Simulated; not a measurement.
# K2F6Ag2, a composed functional: a self-consistent calculation at fixed positions

Program: an electronic-structure code (development build), plane waves with its own PAW datasets. The cell is a known structure type with other elements put in, at an estimated volume. It was generated, and needn't be a real material.

## Input

Lengths are in Å, energies in eV and positions fractional. Keys for the starting density, mixing and convergence are left out.

```yaml
crystal:
  lattice:
    - [-3.0324, 3.0324, 4.058336]
    - [3.0324, -3.0324, 4.058336]
    - [3.0324, 3.0324, -4.058336]
  atoms:
    - { symbol: K, position: [0.0, 0.0, 0.0] }
    - { symbol: K, position: [0.5, 0.5, 0.0] }
    - { symbol: F, position: [0.72768, 0.22768, 0.95536] }
    - { symbol: F, position: [0.22768, 0.27232, 0.5] }
    - { symbol: F, position: [0.27232, 0.77232, 0.04464] }
    - { symbol: F, position: [0.77232, 0.72768, 0.5] }
    - { symbol: Ag, position: [0.5, 0.0, 0.5] }
    - { symbol: Ag, position: [0.0, 0.5, 0.5] }
    - { symbol: F, position: [0.75, 0.25, 0.5] }
    - { symbol: F, position: [0.25, 0.75, 0.5] }
kpoints:
  mp_grid: { grid: [4, 4, 4], shift: [0.0, 0.0, 0.0] }
magnetization:
  spin_polarized: false
scf:
  occupations: { method: fermi_dirac, width: 0.1014 }
  lower_state_search: "off"
hamiltonian:
  pseudopotentials: { kind: paw }
  xc: { exchange: r2scan, correlation: pbe }
basis:
  ecutwfc: 500
```

## Result

- Free energy: -23148.5831 eV per cell, -2314.8583 eV per atom (its zero depends on the PAW datasets)
- Energy extrapolated to zero smearing: -23148.5533 eV per cell
- Valence electrons: 98
- k-points at the start of the run: 13
- Spin: not polarised

Electrons near each atom are the smooth valence density's integral over a sphere (radii in Å: K 1.40, F 0.96, Ag 1.40). The spheres may overlap, only waves up to 11 Å⁻¹ are summed, and the values aren't ionic charges.

| Atom | Electrons |
|---|---|
| K 1 | 8.31 |
| K 2 | 8.31 |
| F 3 | 6.85 |
| F 4 | 6.85 |
| F 5 | 6.85 |
| F 6 | 6.85 |
| Ag 7 | 18.47 |
| Ag 8 | 18.47 |
| F 9 | 6.76 |
| F 10 | 6.76 |

Long-wave Fourier components of the smooth valence density, as its integral over the cell times exp(-iG·r), in electrons:

| h k l | d, Å | Re | Im |
|---|---|---|---|
| 1 -1 0 | 4.288 | -30.4 | 0.00 |
| 0 0 1 | 4.288 | -30.4 | 0.00 |
| 1 1 -1 | 4.058 | 55.0 | 0.00 |
| 1 -1 1 | 3.032 | 25.1 | 0.00 |
| 1 -1 -1 | 3.032 | 25.1 | 0.00 |
| 0 2 -1 | 2.948 | -4.15 | 0.00 |
| 1 1 0 | 2.948 | -4.15 | 0.00 |
| 1 1 -2 | 2.948 | -4.15 | 0.00 |
| 2 0 -1 | 2.948 | -4.15 | 0.00 |
| 1 -2 1 | 2.572 | 5.43 | 0.00 |
| 0 1 1 | 2.572 | 5.43 | 0.00 |
| 0 1 -2 | 2.572 | -5.43 | 0.00 |
| 1 0 1 | 2.572 | -5.43 | 0.00 |
| 1 0 -2 | 2.572 | 5.43 | 0.00 |

This state isn't known to be the ground state.
